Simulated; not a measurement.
# Cu2ZnSnS4, PBE: a self-consistent calculation at fixed positions

Program: an electronic-structure code (development build), plane waves with its own PAW datasets. The cell is strained, with displaced atoms. It was generated, and needn't be a real material.

## Input

Lengths are in Å, energies in eV and positions fractional. Keys for the starting density, mixing and convergence are left out.

```yaml
crystal:
  lattice:
    - [0.001897, 5.448794, 0.00021]
    - [5.447833, 0.001897, 0.000905]
    - [2.723962, 2.725136, -5.439024]
  atoms:
    - { symbol: Cu, position: [0.995258, 0.995391, 0.012799] }
    - { symbol: Cu, position: [0.743224, 0.250056, 0.507596] }
    - { symbol: Zn, position: [0.25263, 0.750454, 0.495434] }
    - { symbol: Sn, position: [0.491743, 0.495851, 0.994028] }
    - { symbol: S, position: [0.386039, 0.884225, 0.742689] }
    - { symbol: S, position: [0.115668, 0.120604, 0.255217] }
    - { symbol: S, position: [0.894877, 0.368771, 0.736607] }
    - { symbol: S, position: [0.630933, 0.634396, 0.253449] }
kpoints:
  mp_grid: { grid: [4, 4, 4], shift: [0.0, 0.0, 0.0] }
magnetization:
  spin_polarized: false
scf:
  occupations: { method: fermi_dirac, width: 0.0237 }
  lower_state_search: "off"
hamiltonian:
  pseudopotentials: { kind: paw }
  xc: pbe
basis:
  ecutwfc: 420
```

## Result

- Free energy: -26205.3719 eV per cell, -3275.6715 eV per atom (its zero depends on the PAW datasets)
- Energy extrapolated to zero smearing: -26205.3719 eV per cell
- Valence electrons: 88
- k-points at the start of the run: 36
- Spin: not polarised

Electrons near each atom are the smooth valence density's integral over a sphere (radii in Å: Cu 1.40, Zn 1.40, Sn 1.40, S 1.32). The spheres may overlap, only waves up to 11 Å⁻¹ are summed, and the values aren't ionic charges.

| Atom | Electrons |
|---|---|
| Cu 1 | 18.63 |
| Cu 2 | 18.70 |
| Zn 3 | 11.44 |
| Sn 4 | 12.38 |
| S 5 | 5.48 |
| S 6 | 5.48 |
| S 7 | 5.43 |
| S 8 | 5.43 |

Long-wave Fourier components of the smooth valence density, as its integral over the cell times exp(-iG·r), in electrons:

| h k l | d, Å | Re | Im |
|---|---|---|---|
| 0 0 1 | 5.440 | 0.00 | -0.46 |
| 1 0 0 | 4.872 | 5.65 | 6.84 |
| 0 1 0 | 4.872 | 6.68 | -6.60 |
| 1 0 1 | 4.872 | 6.22 | -8.82 |
| 0 1 1 | 4.871 | 7.81 | 5.41 |
| 1 1 1 | 3.854 | 0.13 | 0.70 |
| 1 -1 0 | 3.851 | 0.23 | 0.55 |
| 1 1 0 | 3.145 | 46.1 | -9.35 |
| 1 1 2 | 3.144 | 46.8 | 10.6 |
| 1 -1 1 | 3.143 | 46.5 | -12.0 |
| 1 -1 -1 | 3.143 | 47.2 | 13.4 |
| 0 1 -1 | 3.019 | 5.25 | 7.97 |
| 1 0 -1 | 3.019 | 7.78 | -4.62 |
| 1 0 2 | 3.019 | 7.52 | 3.07 |

This state isn't known to be the ground state.
